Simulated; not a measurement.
# Se2Li2K2, a composed functional: a self-consistent calculation at fixed positions

Program: an electronic-structure code (development build), plane waves with its own PAW datasets. The cell is a known structure type with other elements put in, at an estimated volume. It was generated, and needn't be a real material.

## Input

Lengths are in Å, energies in eV and positions fractional. Keys for the starting density, mixing and convergence are left out.

```yaml
crystal:
  lattice:
    - [4.671756, 0.0, 0.0]
    - [0.0, 4.671756, 0.0]
    - [0.0, 0.0, 7.450287]
  atoms:
    - { symbol: Se, position: [0.25, 0.25, 0.2056] }
    - { symbol: Se, position: [0.75, 0.75, 0.7944] }
    - { symbol: Li, position: [0.75, 0.25, 0.0] }
    - { symbol: Li, position: [0.25, 0.75, 0.0] }
    - { symbol: K, position: [0.25, 0.25, 0.67] }
    - { symbol: K, position: [0.75, 0.75, 0.33] }
kpoints:
  mp_grid: { grid: [2, 2, 1], shift: [0, 0, 0] }
magnetization:
  spin_polarized: false
scf:
  occupations: { method: fermi_dirac }
hamiltonian:
  pseudopotentials: { kind: paw }
  xc:
    exchange: pbe
    correlation: pbe
    exx: { coeff: 0.217, omega: 0.29 }
basis:
  ecutwfc: 420
```

## Result

The hybrid ran on the mesh above. Its free energy and density were then corrected to a 4×4×3 mesh, by adding the change that a PBE run showed between the two meshes.

- Free energy: -14434.8036 eV per cell, -2405.8006 eV per atom (its zero depends on the PAW datasets)
- Valence electrons: 56
- k-points at the start of the run: 3
- Spin: not polarised

Electrons near each atom are the smooth valence density's integral over a sphere (radii in Å: Se 1.40, Li 1.40, K 1.40). The spheres may overlap, only waves up to 11 Å⁻¹ are summed, and the values aren't ionic charges.

| Atom | Electrons |
|---|---|
| Se 1 | 15.01 |
| Se 2 | 15.01 |
| Li 3 | 2.52 |
| Li 4 | 2.52 |
| K 5 | 7.80 |
| K 6 | 7.80 |

Long-wave Fourier components of the smooth valence density, as the integral over the cell of the density times exp(-iG·r), in electrons:

| h k l | d, Å | Re | Im |
|---|---|---|---|
| 0 0 1 | 7.450 | 6.01 | 0.00 |
| 0 1 1 | 3.958 | -13.8 | 0.00 |
| 0 1 -1 | 3.958 | 13.8 | 0.00 |
| 1 0 1 | 3.958 | -13.8 | 0.00 |
| 1 0 -1 | 3.958 | 13.8 | 0.00 |
| 0 0 2 | 3.725 | -23.5 | 0.00 |
| 1 1 0 | 3.303 | -30.4 | 0.00 |
| 1 -1 0 | 3.303 | 30.4 | 0.00 |
| 1 1 1 | 3.020 | 2.57 | 0.00 |
| 1 1 -1 | 3.020 | 2.57 | 0.00 |
| 1 -1 1 | 3.020 | -2.57 | 0.00 |
| 1 -1 -1 | 3.020 | -2.57 | 0.00 |
| 0 1 2 | 2.913 | -19.6 | 0.00 |
| 0 1 -2 | 2.913 | 19.6 | 0.00 |

This state isn't known to be the ground state.
